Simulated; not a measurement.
# HgPr2Cs2Se6, PBE: a self-consistent calculation at fixed positions

Program: an electronic-structure code (development build), plane waves with its own PAW datasets. The cell is a crystal's, with a point defect. It was generated, and needn't be a real material.

## Input

Lengths are in Å, energies in eV and positions fractional. Keys for the starting density, mixing and convergence are left out.

```yaml
crystal:
  lattice:
    - [4.365359, -0.001083, -0.004426]
    - [2.184645, -7.929514, -0.00753]
    - [0.01147, -0.007596, -11.381669]
  atoms:
    - { symbol: Hg, position: [0.530767, 0.936869, 0.235284] }
    - { symbol: Pr, position: [0.024394, 0.971985, 0.991214] }
    - { symbol: Pr, position: [0.028271, 0.02618, 0.492911] }
    - { symbol: Cs, position: [0.762674, 0.489035, 0.754617] }
    - { symbol: Cs, position: [0.273648, 0.520812, 0.240225] }
    - { symbol: Se, position: [0.353433, 0.277116, 0.952661] }
    - { symbol: Se, position: [0.658124, 0.740176, 0.427956] }
    - { symbol: Se, position: [0.658121, 0.715755, 0.036229] }
    - { symbol: Se, position: [0.32811, 0.258099, 0.565903] }
    - { symbol: Se, position: [0.053299, 0.889336, 0.74946] }
    - { symbol: Se, position: [0.969025, 0.149848, 0.255195] }
kpoints:
  mp_grid: { grid: [4, 3, 2], shift: [0.5, 0.0, 0.5] }
magnetization:
  spin_polarized: false
scf:
  occupations: { method: fermi_dirac, width: 0.022 }
  lower_state_search: "off"
hamiltonian:
  pseudopotentials: { kind: paw }
  xc: pbe
basis:
  ecutwfc: 420
```

## Result

- Free energy: -71849.1981 eV per cell, -6531.7453 eV per atom (its zero depends on the PAW datasets)
- Energy extrapolated to zero smearing: -71849.1519 eV per cell
- Valence electrons: 160
- k-points at the start of the run: 12
- Spin: not polarised

Electrons near each atom are the smooth valence density's integral over a sphere (radii in Å: Hg 1.40, Pr 1.40, Cs 1.40, Se 1.40). The spheres may overlap, only waves up to 11 Å⁻¹ are summed, and the values aren't ionic charges.

| Atom | Electrons |
|---|---|
| Hg 1 | 18.57 |
| Pr 2 | 10.27 |
| Pr 3 | 10.32 |
| Cs 4 | 6.70 |
| Cs 5 | 6.71 |
| Se 6 | 14.81 |
| Se 7 | 14.91 |
| Se 8 | 14.92 |
| Se 9 | 14.95 |
| Se 10 | 14.88 |
| Se 11 | 14.99 |

Long-wave Fourier components of the smooth valence density, as its integral over the cell times exp(-iG·r), in electrons:

| h k l | d, Å | Re | Im |
|---|---|---|---|
| 0 0 1 | 11.382 | 3.75 | -18.4 |
| 0 1 0 | 7.929 | 37.2 | 4.98 |
| 0 1 1 | 6.510 | 3.25 | -8.63 |
| 0 1 -1 | 6.502 | -10.0 | 18.4 |
| 0 0 2 | 5.691 | 4.50 | 1.70 |
| 0 1 2 | 4.626 | -16.0 | -4.61 |
| 0 1 -2 | 4.620 | -5.37 | -3.89 |
| 1 1 0 | 4.209 | -16.3 | -10.8 |
| 1 0 0 | 4.208 | -2.98 | -1.58 |
| 0 2 0 | 3.965 | -16.5 | 9.38 |
| 1 1 1 | 3.951 | -16.8 | 19.3 |
| 1 0 1 | 3.949 | 10.6 | 16.9 |
| 1 0 -1 | 3.945 | -19.0 | -13.5 |
| 1 1 -1 | 3.945 | 18.8 | -11.7 |

This state isn't known to be the ground state.
